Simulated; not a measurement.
# Rb4Mn2Na2O8, revPBE: a self-consistent calculation at fixed positions

Program: an electronic-structure code (development build), plane waves with its own PAW datasets. The cell is strained, with displaced atoms. It was generated, and needn't be a real material.

## Input

Lengths are in Å, energies in eV and positions fractional. Keys for the starting density, mixing and convergence are left out.

```yaml
crystal:
  lattice:
    - [5.793426, 0.19136, 0.177718]
    - [0.193766, 5.879257, -0.101624]
    - [-0.063027, -0.144934, 7.957449]
  atoms:
    - { symbol: Rb, position: [0.294653, 0.265853, 0.498947] }
    - { symbol: Rb, position: [0.675037, 0.756003, 0.480675] }
    - { symbol: Rb, position: [0.867142, 0.23813, 0.810663] }
    - { symbol: Rb, position: [0.141194, 0.768222, 0.174161] }
    - { symbol: Mn, position: [0.803248, 0.239758, 0.250057] }
    - { symbol: Mn, position: [0.209592, 0.745967, 0.730121] }
    - { symbol: Na, position: [0.36281, 0.272649, 0.030236] }
    - { symbol: Na, position: [0.64733, 0.74362, 0.970014] }
    - { symbol: O, position: [0.759575, 0.239119, 0.477392] }
    - { symbol: O, position: [0.217194, 0.746652, 0.523698] }
    - { symbol: O, position: [0.05746, 0.262417, 0.175563] }
    - { symbol: O, position: [0.920442, 0.751217, 0.834053] }
    - { symbol: O, position: [0.652605, 0.000874, 0.1955] }
    - { symbol: O, position: [0.347376, 0.523519, 0.793664] }
    - { symbol: O, position: [0.351177, 0.964808, 0.810826] }
    - { symbol: O, position: [0.631656, 0.484413, 0.195535] }
kpoints:
  mp_grid: { grid: [3, 3, 3], shift: [0.5, 0.0, 0.5] }
magnetization:
  spin_polarized: false
scf:
  occupations: { method: fermi_dirac }
  lower_state_search: "off"
hamiltonian:
  pseudopotentials: { kind: paw }
  xc: revpbe
basis:
  ecutwfc: 420
```

## Result

- Free energy: -28423.8623 eV per cell, -1776.4914 eV per atom (its zero depends on the PAW datasets)
- Energy extrapolated to zero smearing: -28423.6071 eV per cell
- Valence electrons: 132
- k-points at the start of the run: 14
- Spin: not polarised

Electrons near each atom are the smooth valence density's integral over a sphere (radii in Å: Rb 1.40, Mn 1.40, Na 1.40, O 0.95). The spheres may overlap, only waves up to 11 Å⁻¹ are summed, and the values aren't ionic charges.

| Atom | Electrons |
|---|---|
| Rb 1 | 7.52 |
| Rb 2 | 7.53 |
| Rb 3 | 7.49 |
| Rb 4 | 7.49 |
| Mn 5 | 16.95 |
| Mn 6 | 17.51 |
| Na 7 | 8.43 |
| Na 8 | 8.72 |
| O 9 | 5.59 |
| O 10 | 5.73 |
| O 11 | 5.81 |
| O 12 | 5.64 |
| O 13 | 5.64 |
| O 14 | 5.78 |
| O 15 | 5.68 |
| O 16 | 5.63 |

Long-wave Fourier components of the smooth valence density, as its integral over the cell times exp(-iG·r), in electrons:

| h k l | d, Å | Re | Im |
|---|---|---|---|
| 0 0 1 | 7.952 | 7.33 | -0.90 |
| 0 1 0 | 5.867 | -0.20 | 1.68 |
| 1 0 0 | 5.785 | -0.38 | -0.05 |
| 0 1 -1 | 4.807 | 29.0 | 1.05 |
| 1 0 1 | 4.734 | 24.6 | 2.17 |
| 0 1 1 | 4.639 | -29.5 | -1.12 |
| 1 0 -1 | 4.624 | -30.3 | 2.02 |
| 1 1 0 | 4.263 | 19.3 | 1.21 |
| 1 -1 0 | 3.989 | -15.0 | 5.34 |
| 0 0 2 | 3.976 | -17.5 | -2.15 |
| 1 1 -1 | 3.771 | -4.24 | -1.33 |
| 1 1 1 | 3.743 | -15.5 | 0.04 |
| 1 -1 1 | 3.628 | 17.6 | -2.97 |
| 1 -1 -1 | 3.507 | 5.38 | 0.72 |

This state isn't known to be the ground state.
